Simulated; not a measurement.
# O6Ho3, r2SCAN: a self-consistent calculation at fixed positions

Program: an electronic-structure code (development build), plane waves with its own PAW datasets. The system is an isolated atom, molecule or cluster in a periodic box.

## Input

Lengths are in Å, energies in eV and positions fractional. Keys for the starting density, mixing and convergence are left out.

```yaml
crystal:
  lattice:
    - [15.208384, 0.0, 0.0]
    - [0.0, 14.7282, 0.0]
    - [0.0, 0.0, 14.048094]
  atoms:
    - { symbol: O, position: [0.479719802, 0.405584307, 0.449771292] }
    - { symbol: Ho, position: [0.582623737, 0.458608878, 0.535693449] }
    - { symbol: O, position: [0.546191841, 0.56782899, 0.438632273] }
    - { symbol: Ho, position: [0.425968514, 0.524134489, 0.365425874] }
    - { symbol: O, position: [0.404567762, 0.651448439, 0.44569299] }
    - { symbol: O, position: [0.662453488, 0.348551561, 0.476611083] }
    - { symbol: O, position: [0.477899877, 0.442390794, 0.633506164] }
    - { symbol: Ho, position: [0.364657424, 0.399117958, 0.558358378] }
    - { symbol: O, position: [0.337546512, 0.519721309, 0.634574126] }
kpoints:
  mp_grid: { grid: [1, 1, 1], shift: [0.0, 0.0, 0.0] }
magnetization:
  spin_polarized: false
scf:
  occupations: { method: fermi_dirac }
hamiltonian:
  pseudopotentials: { kind: paw }
  xc: r2scan
total_charge: 1
basis:
  ecutwfc: 500
```

## Result

- Free energy: -37382.5330 eV per cell, -4153.6148 eV per atom (its zero depends on the PAW datasets)
- Energy extrapolated to zero smearing: -37382.0747 eV per cell
- Valence electrons: 98
- k-points at the start of the run: 1
- Spin: not polarised

Electrons near each atom are the smooth valence density's integral over a sphere (radii in Å: O 0.95, Ho 1.40). The spheres may overlap, only waves up to 11 Å⁻¹ are summed, and the values aren't ionic charges.

| Atom | Electrons |
|---|---|
| O 1 | 5.64 |
| Ho 2 | 19.06 |
| O 3 | 5.49 |
| Ho 4 | 18.93 |
| O 5 | 5.29 |
| O 6 | 5.32 |
| O 7 | 5.56 |
| Ho 8 | 19.03 |
| O 9 | 5.34 |

Long-wave Fourier components of the smooth valence density, as its integral over the cell times exp(-iG·r), in electrons:

| h k l | d, Å | Re | Im |
|---|---|---|---|
| 1 0 0 | 15.208 | -77.8 | -17.1 |
| 0 1 0 | 14.728 | -84.3 | -16.0 |
| 0 0 1 | 14.048 | -82.5 | -1.23 |
| 1 1 0 | 10.580 | 69.3 | 25.5 |
| 1 -1 0 | 10.580 | 66.1 | 4.47 |
| 1 0 1 | 10.319 | 66.6 | 15.0 |
| 1 0 -1 | 10.319 | 63.9 | 7.23 |
| 0 1 1 | 10.165 | 79.2 | 16.6 |
| 0 1 -1 | 10.165 | 61.0 | 14.6 |
| 1 1 1 | 8.451 | -65.6 | -27.4 |
| 1 1 -1 | 8.451 | -49.4 | -11.9 |
| 1 -1 1 | 8.451 | -47.8 | 1.48 |
| 1 -1 -1 | 8.451 | -61.7 | 0.05 |
| 2 0 0 | 7.604 | 32.0 | 22.8 |

This state isn't known to be the ground state.
